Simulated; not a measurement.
# Al4C3, PBE: a self-consistent calculation at fixed positions

Program: an electronic-structure code (development build), plane waves with its own PAW datasets. The cell is strained, with displaced atoms. It was generated, and needn't be a real material.

## Input

Lengths are in Å, energies in eV and positions fractional. Keys for the starting density, mixing and convergence are left out.

```yaml
crystal:
  lattice:
    - [-0.003365, -1.689669, 2.847093]
    - [0.649714, -1.552904, -2.8433]
    - [8.425795, -0.00711, -0.01422]
  atoms:
    - { symbol: Al, position: [0.275907, 0.592804, 0.111284] }
    - { symbol: C, position: [0.157445, 0.390777, 0.344464] }
    - { symbol: Al, position: [0.824719, 0.732029, 0.398051] }
    - { symbol: Al, position: [0.737352, 0.438779, 0.872495] }
    - { symbol: C, position: [0.740166, 0.573553, 0.667448] }
    - { symbol: C, position: [0.010044, 0.004944, 0.99457] }
    - { symbol: Al, position: [0.144242, 0.26318, 0.613344] }
kpoints:
  mp_grid: { grid: [6, 6, 3], shift: [0.0, 0.5, 0.5] }
magnetization:
  spin_polarized: false
scf:
  occupations: { method: fermi_dirac }
  lower_state_search: "off"
hamiltonian:
  pseudopotentials: { kind: paw }
  xc: pbe
basis:
  ecutwfc: 420
```

## Result

- Free energy: -2902.2418 eV per cell, -414.6060 eV per atom (its zero depends on the PAW datasets)
- Energy extrapolated to zero smearing: -2902.2418 eV per cell
- Valence electrons: 24
- k-points at the start of the run: 54
- Spin: not polarised

Electrons near each atom are the smooth valence density's integral over a sphere (radii in Å: Al 1.40, C 1.06). The spheres may overlap, only waves up to 11 Å⁻¹ are summed, and the values aren't ionic charges.

| Atom | Electrons |
|---|---|
| Al 1 | 2.75 |
| C 2 | 4.14 |
| Al 3 | 3.14 |
| Al 4 | 3.17 |
| C 5 | 4.29 |
| C 6 | 3.92 |
| Al 7 | 3.18 |

Long-wave Fourier components of the smooth valence density, as its integral over the cell times exp(-iG·r), in electrons:

| h k l | d, Å | Re | Im |
|---|---|---|---|
| 0 0 1 | 8.204 | -0.53 | 0.58 |
| 0 0 2 | 4.102 | 0.91 | 0.44 |
| 1 0 0 | 2.848 | 3.90 | 0.35 |
| 1 -1 0 | 2.845 | 4.28 | 0.22 |
| 0 1 1 | 2.842 | 2.58 | -0.04 |
| 1 -1 -1 | 2.792 | -3.02 | -1.34 |
| 1 0 1 | 2.791 | -2.56 | -1.40 |
| 0 1 0 | 2.785 | -2.37 | -0.45 |
| 0 0 3 | 2.735 | 6.86 | -0.44 |
| 1 0 -1 | 2.599 | 4.78 | 0.77 |
| 0 1 2 | 2.596 | 5.57 | 0.28 |
| 1 -1 1 | 2.594 | 4.54 | 0.51 |
| 1 -1 -2 | 2.479 | 4.26 | 0.66 |
| 1 0 2 | 2.476 | 4.37 | 0.69 |

This state isn't known to be the ground state.
